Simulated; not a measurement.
# Cs2ZnCl4, r2SCAN: a self-consistent calculation at fixed positions

Program: an electronic-structure code (development build), plane waves with its own PAW datasets. The cell is a known structure type with other elements put in, at an estimated volume. It was generated, and needn't be a real material.

## Input

Lengths are in Å, energies in eV and positions fractional. Keys for the starting density, mixing and convergence are left out.

```yaml
crystal:
  lattice:
    - [0.0, 5.171371, 0.0]
    - [5.171371, 0.0, 0.0]
    - [2.585685, 2.585685, -8.297789]
  atoms:
    - { symbol: Cs, position: [0.357, 0.357, 0.286] }
    - { symbol: Cs, position: [0.643, 0.643, 0.714] }
    - { symbol: Zn, position: [0.0, 0.0, 0.0] }
    - { symbol: Cl, position: [0.149, 0.149, 0.702] }
    - { symbol: Cl, position: [0.851, 0.851, 0.298] }
    - { symbol: Cl, position: [0.5, 0.0, 0.0] }
    - { symbol: Cl, position: [0.0, 0.5, 0.0] }
kpoints:
  mp_grid: { grid: [4, 4, 2], shift: [0.0, 0.0, 0.0] }
magnetization:
  spin_polarized: false
scf:
  occupations: { method: fermi_dirac, width: 0.0798 }
  lower_state_search: "off"
hamiltonian:
  pseudopotentials: { kind: paw }
  xc: r2scan
basis:
  ecutwfc: 500
```

## Result

- Free energy: -19044.9239 eV per cell, -2720.7034 eV per atom (its zero depends on the PAW datasets)
- Energy extrapolated to zero smearing: -19044.9239 eV per cell
- Valence electrons: 58
- k-points at the start of the run: 14
- Spin: not polarised

Electrons near each atom are the smooth valence density's integral over a sphere (radii in Å: Cs 1.40, Zn 1.40, Cl 1.28). The spheres may overlap, only waves up to 11 Å⁻¹ are summed, and the values aren't ionic charges.

| Atom | Electrons |
|---|---|
| Cs 1 | 6.69 |
| Cs 2 | 6.69 |
| Zn 3 | 10.90 |
| Cl 4 | 6.22 |
| Cl 5 | 6.22 |
| Cl 6 | 6.24 |
| Cl 7 | 6.24 |

Long-wave Fourier components of the smooth valence density, as the integral over the cell of the density times exp(-iG·r), in electrons:

| h k l | d, Å | Re | Im |
|---|---|---|---|
| 0 0 1 | 8.298 | 17.0 | 0.00 |
| 0 1 0 | 4.937 | 9.54 | 0.00 |
| 1 0 0 | 4.937 | 9.54 | 0.00 |
| 0 1 1 | 4.937 | 9.54 | 0.00 |
| 1 0 1 | 4.937 | 9.54 | 0.00 |
| 0 0 2 | 4.149 | 2.38 | 0.00 |
| 0 1 2 | 3.778 | 8.30 | 0.00 |
| 0 1 -1 | 3.778 | 8.30 | 0.00 |
| 1 0 2 | 3.778 | 8.30 | 0.00 |
| 1 0 -1 | 3.778 | 8.30 | 0.00 |
| 1 1 1 | 3.657 | 17.5 | 0.00 |
| 1 -1 0 | 3.657 | 17.5 | 0.00 |
| 1 1 2 | 3.346 | -3.48 | 0.00 |
| 1 1 0 | 3.346 | -3.48 | 0.00 |

This state isn't known to be the ground state.
